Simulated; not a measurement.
# NiZn, PBE: a self-consistent calculation at fixed positions

Program: an electronic-structure code (development build), plane waves with its own PAW datasets. The cell is strained, with displaced atoms. It was generated, and needn't be a real material.

## Input

Lengths are in Å, energies in eV and positions fractional. Keys for the starting density, mixing and convergence are left out.

```yaml
crystal:
  lattice:
    - [2.954653, -0.031203, 0.023155]
    - [-0.031203, 2.94208, 0.099038]
    - [0.023155, 0.099038, 2.917674]
  atoms:
    - { symbol: Ni, position: [0.972708, 0.013362, 0.001561] }
    - { symbol: Zn, position: [0.496471, 0.516956, 0.501423] }
kpoints:
  mp_grid: { grid: [6, 6, 6], shift: [0.5, 0.0, 0.0] }
magnetization:
  spin_polarized: false
scf:
  occupations: { method: fermi_dirac }
  lower_state_search: "off"
hamiltonian:
  pseudopotentials: { kind: paw }
  xc: pbe
basis:
  ecutwfc: 420
```

## Result

- Free energy: -9159.1703 eV per cell, -4579.5851 eV per atom (its zero depends on the PAW datasets)
- Energy extrapolated to zero smearing: -9159.1508 eV per cell
- Valence electrons: 30
- k-points at the start of the run: 108
- Spin: not polarised

Electrons near each atom are the smooth valence density's integral over a sphere (radii in Å: Ni 1.38, Zn 1.40). The spheres may overlap, only waves up to 11 Å⁻¹ are summed, and the values aren't ionic charges.

| Atom | Electrons |
|---|---|
| Ni 1 | 17.71 |
| Zn 2 | 11.59 |

Long-wave Fourier components of the smooth valence density, as its integral over the cell times exp(-iG·r), in electrons:

| h k l | d, Å | Re | Im |
|---|---|---|---|
| 1 0 0 | 2.954 | 4.97 | 2.14 |
| 0 1 0 | 2.937 | 5.15 | -0.24 |
| 0 0 1 | 2.912 | 5.13 | -0.06 |
| 0 1 1 | 2.142 | 17.7 | -1.81 |
| 1 -1 0 | 2.106 | 17.1 | 3.61 |
| 1 0 1 | 2.092 | 17.3 | 1.84 |
| 1 1 0 | 2.060 | 17.2 | 0.39 |
| 1 0 -1 | 2.057 | 17.0 | 2.13 |
| 0 1 -1 | 2.001 | 16.7 | -1.39 |
| 1 -1 -1 | 1.737 | 3.35 | 1.65 |
| 1 1 1 | 1.731 | 3.60 | 1.24 |
| 1 -1 1 | 1.678 | 3.25 | 1.52 |
| 1 1 -1 | 1.637 | 3.35 | 1.24 |
| 2 0 0 | 1.477 | 12.0 | 2.81 |

This state isn't known to be the ground state.
